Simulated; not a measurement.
# S2F2Dy2, r2SCAN with spin-orbit coupling: a self-consistent calculation at fixed positions

Program: an electronic-structure code (development build), plane waves with its own PAW datasets. The cell is a known structure type with other elements put in, at an estimated volume. It was generated, and needn't be a real material.

## Input

Lengths are in Å, energies in eV and positions fractional. Keys for the starting density, mixing and convergence are left out.

```yaml
crystal:
  lattice:
    - [3.766939, 0.0, 0.0]
    - [0.0, 3.766939, 0.0]
    - [0.0, 0.0, 6.760954]
  atoms:
    - { symbol: S, position: [0.25, 0.25, 0.6461] }
    - { symbol: S, position: [0.75, 0.75, 0.3539] }
    - { symbol: F, position: [0.75, 0.25, 0.0] }
    - { symbol: F, position: [0.25, 0.75, 0.0] }
    - { symbol: Dy, position: [0.25, 0.25, 0.22887], spin: 5, spin_axis: [0.99481, 0.02073, -0.09958] }
    - { symbol: Dy, position: [0.75, 0.75, 0.77113], spin: 5, spin_axis: [0.99481, 0.02073, -0.09958] }
kpoints:
  mp_grid: { grid: [5, 5, 3], shift: [0.5, 0.5, 0.0] }
magnetization:
  noncollinear: true
  spin_orbit: true
scf:
  occupations: { method: gaussian, width: 0.0795 }
hamiltonian:
  pseudopotentials: { kind: paw_fr }
  xc: r2scan
basis:
  ecutwfc: 500
```

## Result

- Free energy: -24639.9714 eV per cell, -4106.6619 eV per atom (its zero depends on the PAW datasets)
- Energy extrapolated to zero smearing: -24639.9714 eV per cell
- Valence electrons: 66
- k-points at the start of the run: 38
- Spin: spinor wavefunctions
- Total spin moment of the cell: about (9.9, 0.2, -1.0) μB

Electrons near each atom are the smooth valence density's integral over a sphere (radii in Å: S 1.32, F 0.96, Dy 1.40). The spheres may overlap, only waves up to 11 Å⁻¹ are summed, and the values aren't ionic charges. The spin moments are the program's own, under a smooth weight round each atom that overlaps its neighbours', so an atom can show some of a neighbour's spin and they needn't add up to the total.

| Atom | Electrons | Spin moment (x, y, z), μB |
|---|---|---|
| S 1 | 5.51 | 0.02, 0.00, 0.00 |
| S 2 | 5.51 | 0.02, 0.00, 0.00 |
| F 3 | 6.77 | 0.06, 0.00, -0.01 |
| F 4 | 6.77 | 0.06, 0.00, -0.01 |
| Dy 5 | 17.65 | 4.74, 0.10, -0.47 |
| Dy 6 | 17.65 | 4.74, 0.10, -0.47 |

Long-wave Fourier components of the smooth valence density, as its integral over the cell times exp(-iG·r), in electrons:

| h k l | d, Å | Re | Im |
|---|---|---|---|
| 0 0 1 | 6.761 | 11.7 | 0.00 |
| 0 0 2 | 3.381 | -16.2 | 0.00 |
| 0 1 1 | 3.291 | -21.3 | 0.00 |
| 0 1 -1 | 3.291 | 21.3 | 0.00 |
| 1 0 1 | 3.291 | -21.3 | 0.00 |
| 1 0 -1 | 3.291 | 21.3 | 0.00 |
| 1 1 0 | 2.664 | -16.8 | 0.00 |
| 1 -1 0 | 2.664 | 16.8 | 0.00 |
| 0 1 2 | 2.516 | -9.26 | 0.00 |
| 0 1 -2 | 2.516 | 9.26 | 0.00 |
| 1 0 2 | 2.516 | -9.26 | 0.00 |
| 1 0 -2 | 2.516 | 9.26 | 0.00 |
| 1 1 1 | 2.478 | 9.10 | 0.00 |
| 1 1 -1 | 2.478 | 9.10 | 0.00 |

This state isn't known to be the ground state. An open f shell has many self-consistent states, and a run often ends in a higher one.
